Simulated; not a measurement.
# C6O2Cl5H7, PBE: a self-consistent calculation at fixed positions

Program: an electronic-structure code (development build), plane waves with its own PAW datasets. The system is an isolated atom, molecule or cluster in a periodic box.

## Input

Lengths are in Å, energies in eV and positions fractional. Keys for the starting density, mixing and convergence are left out.

```yaml
crystal:
  lattice:
    - [14.848281, 0.0, 0.0]
    - [0.0, 15.48439, 0.0]
    - [0.0, 0.0, 16.939744]
  atoms:
    - { symbol: C, position: [0.603079812, 0.467773013, 0.484003094] }
    - { symbol: O, position: [0.61240711, 0.545876075, 0.523202358] }
    - { symbol: C, position: [0.539089143, 0.574306267, 0.566691626] }
    - { symbol: O, position: [0.466038763, 0.613636098, 0.52782824] }
    - { symbol: C, position: [0.536321887, 0.561096756, 0.641972529] }
    - { symbol: C, position: [0.527139389, 0.469395883, 0.427903835] }
    - { symbol: C, position: [0.51934074, 0.383367959, 0.385562995] }
    - { symbol: C, position: [0.431267341, 0.382683541, 0.33531062] }
    - { symbol: Cl, position: [0.588599119, 0.383154363, 0.558900522] }
    - { symbol: H, position: [0.661712335, 0.456814125, 0.453389969] }
    - { symbol: H, position: [0.480168264, 0.675609429, 0.521582346] }
    - { symbol: Cl, position: [0.44233949, 0.588908057, 0.703478987] }
    - { symbol: H, position: [0.594217198, 0.536730057, 0.673031494] }
    - { symbol: Cl, position: [0.536394357, 0.558041451, 0.359748995] }
    - { symbol: H, position: [0.464507057, 0.475120502, 0.462068878] }
    - { symbol: H, position: [0.520077513, 0.3331795, 0.422601829] }
    - { symbol: Cl, position: [0.616105878, 0.368900185, 0.316819356] }
    - { symbol: H, position: [0.438920847, 0.324390571, 0.296521013] }
    - { symbol: Cl, position: [0.338287665, 0.363720855, 0.39820093] }
    - { symbol: H, position: [0.422858938, 0.438056797, 0.300802741] }
kpoints:
  mp_grid: { grid: [1, 1, 1], shift: [0.0, 0.0, 0.0] }
magnetization:
  spin_polarized: false
scf:
  occupations: { method: fermi_dirac, width: 0.0108 }
  lower_state_search: "off"
hamiltonian:
  pseudopotentials: { kind: paw }
  xc: pbe
basis:
  ecutwfc: 420
```

## Result

- Free energy: -8148.5993 eV per cell, -407.4300 eV per atom (its zero depends on the PAW datasets)
- Energy extrapolated to zero smearing: -8148.5993 eV per cell
- Valence electrons: 78
- k-points at the start of the run: 1
- Spin: not polarised

Electrons near each atom are the smooth valence density's integral over a sphere (radii in Å: C 1.06, O 0.95, Cl 1.28, H 0.66). The spheres may overlap, only waves up to 11 Å⁻¹ are summed, and the values aren't ionic charges.

| Atom | Electrons |
|---|---|
| C 1 | 4.85 |
| O 2 | 6.02 |
| C 3 | 5.12 |
| O 4 | 5.95 |
| C 5 | 4.57 |
| C 6 | 4.63 |
| C 7 | 4.53 |
| C 8 | 4.51 |
| Cl 9 | 6.30 |
| H 10 | 0.97 |
| H 11 | 0.99 |
| Cl 12 | 6.28 |
| H 13 | 0.88 |
| Cl 14 | 6.32 |
| H 15 | 0.86 |
| H 16 | 1.00 |
| Cl 17 | 6.26 |
| H 18 | 0.84 |
| Cl 19 | 6.35 |
| H 20 | 0.93 |

Long-wave Fourier components of the smooth valence density, as its integral over the cell times exp(-iG·r), in electrons:

| h k l | d, Å | Re | Im |
|---|---|---|---|
| 0 0 1 | 16.940 | -55.9 | -9.93 |
| 0 1 0 | 15.484 | -62.2 | -8.10 |
| 1 0 0 | 14.848 | -65.5 | 8.04 |
| 0 1 1 | 11.429 | 28.7 | 11.0 |
| 0 1 -1 | 11.429 | 61.5 | -0.99 |
| 1 0 1 | 11.166 | 46.8 | -1.08 |
| 1 0 -1 | 11.166 | 46.8 | -14.3 |
| 1 1 0 | 10.717 | 53.4 | -4.39 |
| 1 -1 0 | 10.717 | 52.0 | -11.9 |
| 1 1 1 | 9.057 | -24.9 | 4.21 |
| 1 1 -1 | 9.057 | -50.5 | 7.26 |
| 1 -1 1 | 9.057 | -51.6 | 3.50 |
| 1 -1 -1 | 9.057 | -25.0 | 16.3 |
| 0 0 2 | 8.470 | 13.8 | 11.7 |

This state isn't known to be the ground state.
